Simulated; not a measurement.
# Se2CrCu, LDA with spin-orbit coupling: a self-consistent calculation at fixed positions

Program: an electronic-structure code (development build), plane waves with its own PAW datasets. The cell is strained, with displaced atoms. It was generated, and needn't be a real material.

## Input

Lengths are in Å, energies in eV and positions fractional. Keys for the starting density, mixing and convergence are left out.

```yaml
crystal:
  lattice:
    - [3.728746, 2.2e-05, 0.001172]
    - [-1.864354, 3.231277, -0.00408]
    - [-1.862301, 1.069973, 6.536329]
  atoms:
    - { symbol: Se, position: [0.005043, 0.007545, 0.994765] }
    - { symbol: Se, position: [0.120407, 0.860836, 0.38952] }
    - { symbol: Cr, position: [0.749864, 0.282706, 0.216376], spin: 3, spin_axis: [-0.27068, 0.15552, 0.95003] }
    - { symbol: Cu, position: [0.285288, 0.742566, 0.790286], spin: 1, spin_axis: [-0.27068, 0.15552, 0.95003] }
kpoints:
  mp_grid: { grid: [6, 6, 3], shift: [0.0, 0.0, 0.5] }
magnetization:
  noncollinear: true
  spin_orbit: true
scf:
  occupations: { method: gaussian, width: 0.1251 }
hamiltonian:
  pseudopotentials: { kind: paw_fr }
  xc: lda
basis:
  ecutwfc: 420
```

## Result

- Free energy: -20645.3016 eV per cell, -5161.3254 eV per atom (its zero depends on the PAW datasets)
- Energy extrapolated to zero smearing: -20645.2920 eV per cell
- Valence electrons: 65
- k-points at the start of the run: 108
- Spin: spinor wavefunctions
- Total spin moment of the cell: about (-2.5, 1.4, -0.8) μB

Electrons near each atom are the smooth valence density's integral over a sphere (radii in Å: Se 1.40, Cr 1.40, Cu 1.40). The spheres may overlap, only waves up to 11 Å⁻¹ are summed, and the values aren't ionic charges. The spin moments are the program's own, under a smooth weight round each atom that overlaps its neighbours', so an atom can show some of a neighbour's spin and they needn't add up to the total.

| Atom | Electrons | Spin moment (x, y, z), μB |
|---|---|---|
| Se 1 | 15.22 | 0.02, -0.01, 0.01 |
| Se 2 | 15.18 | 0.01, 0.00, 0.00 |
| Cr 3 | 13.44 | -2.27, 1.24, -0.68 |
| Cu 4 | 18.34 | 0.01, 0.00, 0.00 |

Long-wave Fourier components of the smooth valence density, as its integral over the cell times exp(-iG·r), in electrons:

| h k l | d, Å | Re | Im |
|---|---|---|---|
| 0 0 1 | 6.538 | 10.4 | -3.93 |
| 0 0 2 | 3.269 | -8.73 | 15.3 |
| 0 1 0 | 3.189 | 15.8 | 13.5 |
| 1 0 0 | 3.187 | 16.2 | -12.9 |
| 1 -1 -1 | 3.186 | 19.2 | 13.2 |
| 1 -1 0 | 3.069 | -13.1 | -8.87 |
| 1 0 -1 | 3.068 | -14.3 | 11.8 |
| 0 1 1 | 3.067 | -12.9 | -8.20 |
| 0 1 -1 | 2.701 | 21.3 | -2.04 |
| 1 0 1 | 2.697 | 20.8 | -3.90 |
| 1 -1 -2 | 2.695 | 22.0 | -0.30 |
| 1 -1 1 | 2.495 | -6.10 | 4.13 |
| 1 0 -2 | 2.494 | -2.80 | -3.67 |
| 0 1 2 | 2.491 | -4.21 | 3.61 |

This state isn't known to be the ground state.
